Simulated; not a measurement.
# LaCuGa3, HSE06: a self-consistent calculation at fixed positions

Program: an electronic-structure code (development build), plane waves with its own PAW datasets. The cell matches entry 4344611 of the Crystallography Open Database, at 1.002 times its volume per atom.

## Input

Lengths are in Å, energies in eV and positions fractional. Keys for the starting density, mixing and convergence are left out.

```yaml
crystal:
  lattice:
    - [0.0, 4.286, 0.0]
    - [4.286, 0.0, 0.0]
    - [2.143, 2.143, -5.226905]
  atoms:
    - { symbol: La, position: [0.1336, 0.1336, 0.7328] }
    - { symbol: Cu, position: [0.5204, 0.5204, 0.9592] }
    - { symbol: Ga, position: [0.8827, 0.3827, 0.2346] }
    - { symbol: Ga, position: [0.3827, 0.8827, 0.2346] }
    - { symbol: Ga, position: [0.7515, 0.7515, 0.497] }
kpoints:
  mp_grid: { grid: [3, 3, 2], shift: [0, 0, 0] }
magnetization:
  spin_polarized: false
scf:
  occupations: { method: fermi_dirac }
hamiltonian:
  pseudopotentials: { kind: paw }
  xc: hse06
basis:
  ecutwfc: 420
```

## Result

The hybrid ran on the mesh above. Its free energy and density were then corrected to a 5×5×4 mesh, by adding the change that a PBE run showed between the two meshes.

- Free energy: -24232.0106 eV per cell, -4846.4021 eV per atom (its zero depends on the PAW datasets)
- Valence electrons: 69
- k-points at the start of the run: 8
- Spin: not polarised

Electrons near each atom are the smooth valence density's integral over a sphere (radii in Å: La 1.40, Cu 1.40, Ga 1.40). The spheres may overlap, only waves up to 11 Å⁻¹ are summed, and the values aren't ionic charges.

| Atom | Electrons |
|---|---|
| La 1 | 8.14 |
| Cu 2 | 18.70 |
| Ga 3 | 12.12 |
| Ga 4 | 12.12 |
| Ga 5 | 12.31 |

Long-wave Fourier components of the smooth valence density, as its integral over the cell times exp(-iG·r), in electrons:

| h k l | d, Å | Re | Im |
|---|---|---|---|
| 0 0 1 | 5.227 | 6.80 | -10.8 |
| 0 1 0 | 3.966 | -12.1 | 8.12 |
| 0 1 1 | 3.966 | -12.1 | -8.12 |
| 1 0 0 | 3.966 | -12.1 | 8.12 |
| 1 0 1 | 3.966 | -12.1 | -8.12 |
| 1 1 1 | 3.031 | 9.45 | 0.00 |
| 1 -1 0 | 3.031 | 9.45 | 0.00 |
| 0 1 2 | 2.704 | -15.7 | 5.23 |
| 0 1 -1 | 2.704 | -15.7 | -5.23 |
| 1 0 2 | 2.704 | -15.7 | 5.23 |
| 1 0 -1 | 2.704 | -15.7 | -5.23 |
| 1 1 0 | 2.622 | 2.84 | -23.0 |
| 1 1 2 | 2.622 | 2.85 | 23.0 |
| 1 -1 1 | 2.622 | 2.84 | 23.0 |

This state isn't known to be the ground state.
